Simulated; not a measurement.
# NaHN3, HSE06: a self-consistent calculation at fixed positions

Program: an electronic-structure code (development build), plane waves with its own PAW datasets. The cell is a known structure type with other elements put in, then strained and with its atoms displaced. It was generated, and needn't be a real material.

## Input

Lengths are in Å, energies in eV and positions fractional. Keys for the starting density, mixing and convergence are left out.

```yaml
crystal:
  lattice:
    - [3.294172, -0.017859, -0.03048]
    - [-0.017859, 3.347689, -0.07405]
    - [-0.03048, -0.07405, 3.334166]
  atoms:
    - { symbol: Na, position: [0.451294, 0.481808, 0.481045] }
    - { symbol: H, position: [0.008594, 0.95229, 0.022576] }
    - { symbol: "N", position: [0.945938, 0.97809, 0.494921] }
    - { symbol: "N", position: [0.515981, 0.00326, 0.991915] }
    - { symbol: "N", position: [0.002778, 0.466753, 0.021397] }
kpoints:
  mp_grid: { grid: [4, 4, 4], shift: [0, 0, 0] }
magnetization:
  spin_polarized: false
scf:
  occupations: { method: fermi_dirac, width: 0.0158 }
hamiltonian:
  pseudopotentials: { kind: paw }
  xc: hse06
basis:
  ecutwfc: 420
```

## Result

The hybrid ran on the mesh above. Its free energy and density were then corrected to a 6×5×5 mesh, by adding the change that a PBE run showed between the two meshes.

- Free energy: -2640.0148 eV per cell, -528.0030 eV per atom (its zero depends on the PAW datasets)
- Valence electrons: 25
- k-points at the start of the run: 36
- Spin: not polarised

Electrons near each atom are the smooth valence density's integral over a sphere (radii in Å: Na 1.40, H 0.66, N 1.02). The spheres may overlap, only waves up to 11 Å⁻¹ are summed, and the values aren't ionic charges.

| Atom | Electrons |
|---|---|
| Na 1 | 9.03 |
| H 2 | 0.54 |
| N 3 | 4.38 |
| N 4 | 4.36 |
| N 5 | 4.37 |

Long-wave Fourier components of the smooth valence density, as its integral over the cell times exp(-iG·r), in electrons:

| h k l | d, Å | Re | Im |
|---|---|---|---|
| 0 1 0 | 3.345 | -2.94 | -0.95 |
| 0 0 1 | 3.331 | -2.96 | -1.32 |
| 1 0 0 | 3.294 | -2.79 | -0.70 |
| 0 1 -1 | 2.415 | 3.93 | -1.17 |
| 1 0 -1 | 2.364 | 3.80 | 1.04 |
| 1 -1 0 | 2.360 | 3.68 | 2.24 |
| 1 1 0 | 2.334 | 3.03 | 3.44 |
| 1 0 1 | 2.321 | 3.34 | 1.20 |
| 0 1 1 | 2.310 | 3.62 | 0.90 |
| 1 1 -1 | 1.952 | -9.93 | -2.50 |
| 1 -1 1 | 1.942 | -9.99 | -1.47 |
| 1 -1 -1 | 1.910 | -10.1 | -0.35 |
| 1 1 1 | 1.873 | -8.92 | -3.36 |
| 0 2 0 | 1.673 | 8.32 | 2.03 |

This state isn't known to be the ground state.
